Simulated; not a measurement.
# Ta5Sb4, PBE: a self-consistent calculation at fixed positions

Program: an electronic-structure code (development build), plane waves with its own PAW datasets. The cell is strained, with displaced atoms. It was generated, and needn't be a real material.

## Input

Lengths are in Å, energies in eV and positions fractional. Keys for the starting density, mixing and convergence are left out.

```yaml
crystal:
  lattice:
    - [-0.000261, 0.02602, 3.57046]
    - [5.119129, -4.959175, 1.747262]
    - [5.489129, 5.328915, -1.748015]
  atoms:
    - { symbol: Ta, position: [0.014534, 0.995657, 0.004968] }
    - { symbol: Ta, position: [0.250448, 0.057454, 0.668046] }
    - { symbol: Ta, position: [0.382564, 0.307101, 0.068141] }
    - { symbol: Ta, position: [0.669533, 0.945705, 0.326372] }
    - { symbol: Ta, position: [0.630179, 0.660719, 0.935171] }
    - { symbol: Sb, position: [0.045671, 0.24153, 0.357953] }
    - { symbol: Sb, position: [0.278509, 0.647077, 0.249948] }
    - { symbol: Sb, position: [0.984249, 0.706038, 0.653375] }
    - { symbol: Sb, position: [0.711371, 0.325363, 0.742162] }
kpoints:
  mp_grid: { grid: [5, 3, 3], shift: [0.5, 0.0, 0.5] }
magnetization:
  spin_polarized: false
scf:
  occupations: { method: cold, width: 0.2262 }
  lower_state_search: "off"
hamiltonian:
  pseudopotentials: { kind: paw }
  xc: pbe
basis:
  ecutwfc: 420
```

## Result

- Free energy: -75599.1775 eV per cell, -8399.9086 eV per atom (its zero depends on the PAW datasets)
- Energy extrapolated to zero smearing: -75599.1806 eV per cell
- Valence electrons: 125
- k-points at the start of the run: 23
- Spin: not polarised

Electrons near each atom are the smooth valence density's integral over a sphere (radii in Å: Ta 1.40, Sb 1.40). The spheres may overlap, only waves up to 11 Å⁻¹ are summed, and the values aren't ionic charges.

| Atom | Electrons |
|---|---|
| Ta 1 | 11.09 |
| Ta 2 | 11.21 |
| Ta 3 | 11.12 |
| Ta 4 | 11.15 |
| Ta 5 | 11.10 |
| Sb 6 | 13.38 |
| Sb 7 | 13.26 |
| Sb 8 | 13.21 |
| Sb 9 | 13.37 |

Long-wave Fourier components of the smooth valence density, as its integral over the cell times exp(-iG·r), in electrons:

| h k l | d, Å | Re | Im |
|---|---|---|---|
| 0 0 1 | 7.656 | 4.72 | -0.21 |
| 0 1 0 | 7.133 | 5.56 | -2.66 |
| 0 1 1 | 5.294 | -5.17 | -1.44 |
| 0 1 -1 | 5.147 | -5.57 | 3.85 |
| 0 0 2 | 3.828 | -16.6 | -1.72 |
| 0 2 0 | 3.567 | -16.8 | -9.70 |
| 0 1 2 | 3.413 | 9.81 | 1.33 |
| 1 0 0 | 3.388 | 8.12 | -3.12 |
| 1 0 -1 | 3.384 | 1.96 | -2.22 |
| 1 1 0 | 3.382 | 6.85 | -1.11 |
| 1 1 -1 | 3.358 | 2.02 | -1.17 |
| 0 1 -2 | 3.334 | 3.27 | -2.23 |
| 0 2 1 | 3.269 | 4.21 | 0.34 |
| 0 2 -1 | 3.199 | 5.88 | 3.81 |

This state isn't known to be the ground state.
